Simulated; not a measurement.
# RuCaAg2S4, BLYP: a self-consistent calculation at fixed positions

Program: an electronic-structure code (development build), plane waves with its own PAW datasets. The cell is a known structure type with other elements put in, at an estimated volume. It was generated, and needn't be a real material.

## Input

Lengths are in Å, energies in eV and positions fractional. Keys for the starting density, mixing and convergence are left out.

```yaml
crystal:
  lattice:
    - [0.0, 5.769008, 0.0]
    - [5.769008, 0.0, 0.0]
    - [2.884504, 2.884504, -5.507694]
  atoms:
    - { symbol: Ru, position: [0.0, 0.0, 0.0] }
    - { symbol: Ca, position: [0.5, 0.5, 0.0] }
    - { symbol: Ag, position: [0.25, 0.75, 0.5] }
    - { symbol: Ag, position: [0.75, 0.25, 0.5] }
    - { symbol: S, position: [0.377, 0.377, 0.736] }
    - { symbol: S, position: [0.623, 0.113, 0.264] }
    - { symbol: S, position: [0.887, 0.887, 0.736] }
    - { symbol: S, position: [0.113, 0.623, 0.264] }
kpoints:
  mp_grid: { grid: [4, 4, 3], shift: [0.0, 0.0, 0.0] }
magnetization:
  spin_polarized: false
scf:
  occupations: { method: fermi_dirac, width: 0.038 }
  lower_state_search: "off"
hamiltonian:
  pseudopotentials: { kind: paw }
  xc: blyp
basis:
  ecutwfc: 420
```

## Result

- Free energy: -26555.8602 eV per cell, -3319.4825 eV per atom (its zero depends on the PAW datasets)
- Energy extrapolated to zero smearing: -26555.8522 eV per cell
- Valence electrons: 88
- k-points at the start of the run: 17
- Spin: not polarised

Electrons near each atom are the smooth valence density's integral over a sphere (radii in Å: Ru 1.40, Ca 1.40, Ag 1.40, S 1.32). The spheres may overlap, only waves up to 11 Å⁻¹ are summed, and the values aren't ionic charges.

| Atom | Electrons |
|---|---|
| Ru 1 | 14.80 |
| Ca 2 | 8.72 |
| Ag 3 | 18.24 |
| Ag 4 | 18.24 |
| S 5 | 5.43 |
| S 6 | 5.43 |
| S 7 | 5.43 |
| S 8 | 5.43 |

Long-wave Fourier components of the smooth valence density, as its integral over the cell times exp(-iG·r), in electrons:

| h k l | d, Å | Re | Im |
|---|---|---|---|
| 0 0 1 | 5.508 | -13.3 | 0.00 |
| 0 1 0 | 5.111 | 5.75 | 0.00 |
| 0 1 1 | 5.111 | 5.75 | 0.00 |
| 1 0 0 | 5.111 | 5.75 | 0.00 |
| 1 0 1 | 5.111 | 5.75 | 0.00 |
| 1 1 1 | 4.079 | -11.2 | 0.00 |
| 1 -1 0 | 4.079 | -11.2 | 0.00 |
| 1 1 0 | 3.278 | 43.1 | 12.2 |
| 1 1 2 | 3.278 | 43.1 | -12.2 |
| 1 -1 1 | 3.278 | 43.1 | 12.2 |
| 1 -1 -1 | 3.278 | 43.1 | -12.2 |
| 0 1 2 | 3.098 | 3.69 | 0.00 |
| 0 1 -1 | 3.098 | 3.69 | 0.00 |
| 1 0 2 | 3.098 | 3.69 | 0.00 |

This state isn't known to be the ground state.
